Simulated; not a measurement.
# Li2O8P2Ni2, PBE: a self-consistent calculation at fixed positions

Program: an electronic-structure code (development build), plane waves with its own PAW datasets. The cell matches entry 7222396 of the Crystallography Open Database, at 1.004 times its volume per atom.

## Input

Lengths are in Å, energies in eV and positions fractional. Keys for the starting density, mixing and convergence are left out.

```yaml
crystal:
  lattice:
    - [2.68267371, 4.0691724, 0.0]
    - [2.68267371, -4.0691724, 0.0]
    - [0.0, 0.0, -6.13249796]
  symmetry: { detect: false, time_reversal: true }
  atoms:
    - { symbol: Li, position: [0.675, 0.325, 0.75] }
    - { symbol: Li, position: [0.325, 0.675, 0.25] }
    - { symbol: O, position: [0.246, 0.754, 0.956] }
    - { symbol: O, position: [0.754, 0.246, 0.456] }
    - { symbol: O, position: [0.754, 0.246, 0.044] }
    - { symbol: O, position: [0.246, 0.754, 0.544] }
    - { symbol: P, position: [0.3504, 0.6496, 0.75] }
    - { symbol: P, position: [0.6496, 0.3504, 0.25] }
    - { symbol: O, position: [0.693, 0.761, 0.75] }
    - { symbol: O, position: [0.307, 0.239, 0.25] }
    - { symbol: O, position: [0.761, 0.693, 0.25] }
    - { symbol: O, position: [0.239, 0.307, 0.75] }
    - { symbol: Ni, position: [0.0, 0.0, 0.0], spin: 2.0 }
    - { symbol: Ni, position: [0.0, 0.0, 0.5], spin: 2.0 }
kpoints:
  mp_grid: { grid: [4, 4, 3], shift: [0.5, 0.5, 0.5] }
magnetization:
  spin_polarized: true
scf:
  occupations: { method: fermi_dirac }
  lower_state_search: standard
hamiltonian:
  pseudopotentials: { kind: paw }
  xc: pbe
basis:
  ecutwfc: 420
```

## Result

- Free energy: -18145.4337 eV per cell, -1296.1024 eV per atom (its zero depends on the PAW datasets)
- Energy extrapolated to zero smearing: -18145.4328 eV per cell
- Valence electrons: 100
- k-points at the start of the run: 24
- Spin: collinear
- Total spin moment of the cell: about 0.0 μB

Electrons near each atom are the smooth valence density's integral over a sphere (radii in Å: Li 1.40, O 0.95, P 1.39, Ni 1.38). The spheres may overlap, only waves up to 11 Å⁻¹ are summed, and the values aren't ionic charges. The spin moments are the program's own, from other spheres that don't overlap.

| Atom | Electrons | Spin moment, μB |
|---|---|---|
| Li 1 | 3.49 | 0.00 |
| Li 2 | 3.49 | 0.00 |
| O 3 | 5.94 | 0.03 |
| O 4 | 5.94 | -0.03 |
| O 5 | 5.94 | 0.03 |
| O 6 | 5.94 | -0.03 |
| P 7 | 10.02 | 0.00 |
| P 8 | 10.02 | 0.00 |
| O 9 | 5.92 | 0.00 |
| O 10 | 5.92 | 0.00 |
| O 11 | 5.92 | 0.00 |
| O 12 | 5.92 | 0.00 |
| Ni 13 | 17.47 | 1.59 |
| Ni 14 | 17.47 | -1.59 |

Long-wave Fourier components of the smooth valence density, as its integral over the cell times exp(-iG·r), in electrons:

| h k l | d, Å | Re | Im |
|---|---|---|---|
| 0 1 0 | 4.479 | 23.1 | 0.00 |
| 1 0 0 | 4.479 | 23.1 | 0.00 |
| 1 -1 0 | 4.069 | 24.0 | 0.00 |
| 0 1 1 | 3.617 | -5.89 | 0.00 |
| 0 1 -1 | 3.617 | 5.89 | 0.00 |
| 1 0 1 | 3.617 | 5.89 | 0.00 |
| 1 0 -1 | 3.617 | -5.89 | 0.00 |
| 1 -1 1 | 3.391 | -8.14 | 0.00 |
| 1 -1 -1 | 3.391 | 8.14 | 0.00 |
| 0 0 2 | 3.066 | 17.7 | 0.00 |
| 1 1 0 | 2.683 | 31.9 | 0.00 |
| 0 1 2 | 2.530 | 30.0 | 0.00 |
| 0 1 -2 | 2.530 | 30.0 | 0.00 |
| 1 0 2 | 2.530 | 30.0 | 0.00 |

This state isn't known to be the ground state.
